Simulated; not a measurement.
# Ag3Nd, a composed functional: a self-consistent calculation at fixed positions

Program: an electronic-structure code (development build), plane waves with its own PAW datasets. The cell is a known structure type with other elements put in, at an estimated volume. It was generated, and needn't be a real material.

## Input

Lengths are in Å, energies in eV and positions fractional. Keys for the starting density, mixing and convergence are left out.

```yaml
crystal:
  lattice:
    - [4.320386, 0.0, 0.0]
    - [0.0, 4.320386, 0.0]
    - [0.0, 0.0, 4.320386]
  atoms:
    - { symbol: Ag, position: [0.0, 0.5, 0.5] }
    - { symbol: Ag, position: [0.5, 0.0, 0.5] }
    - { symbol: Ag, position: [0.5, 0.5, 0.0] }
    - { symbol: Nd, position: [0.0, 0.0, 0.0] }
kpoints:
  mp_grid: { grid: [3, 3, 3], shift: [0, 0, 0] }
magnetization:
  spin_polarized: false
scf:
  occupations: { method: fermi_dirac }
hamiltonian:
  pseudopotentials: { kind: paw }
  xc: { exchange: pbe, correlation: pbe, exx: { coeff: 0.389 } }
basis:
  ecutwfc: 420
```

## Result

The hybrid ran on the mesh above. Its free energy and density were then corrected to a 4×4×4 mesh, by adding the change that a PBE run showed between the two meshes.

- Free energy: -30112.6872 eV per cell, -7528.1718 eV per atom (its zero depends on the PAW datasets)
- Valence electrons: 71
- Spin: not polarised

Electrons near each atom are the smooth valence density's integral over a sphere (radii in Å: Ag 1.40, Nd 1.40). The spheres may overlap, only waves up to 11 Å⁻¹ are summed, and the values aren't ionic charges.

| Atom | Electrons |
|---|---|
| Ag 1 | 18.17 |
| Ag 2 | 18.17 |
| Ag 3 | 18.17 |
| Nd 4 | 11.56 |

Long-wave Fourier components of the smooth valence density, as its integral over the cell times exp(-iG·r), in electrons:

| h k l | d, Å | Re | Im |
|---|---|---|---|
| 0 0 1 | 4.320 | -6.22 | 0.00 |
| 0 1 0 | 4.320 | -6.24 | 0.00 |
| 1 0 0 | 4.320 | -6.22 | 0.00 |
| 0 1 1 | 3.055 | -6.11 | 0.00 |
| 0 1 -1 | 3.055 | -6.15 | 0.00 |
| 1 0 1 | 3.055 | -6.10 | 0.00 |
| 1 0 -1 | 3.055 | -6.08 | 0.00 |
| 1 1 0 | 3.055 | -6.12 | 0.00 |
| 1 -1 0 | 3.055 | -6.12 | 0.00 |
| 1 1 1 | 2.494 | 37.4 | 0.00 |
| 1 1 -1 | 2.494 | 37.5 | 0.00 |
| 1 -1 1 | 2.494 | 37.4 | 0.00 |
| 1 -1 -1 | 2.494 | 37.5 | 0.00 |
| 0 0 2 | 2.160 | 31.6 | 0.00 |

This state isn't known to be the ground state.
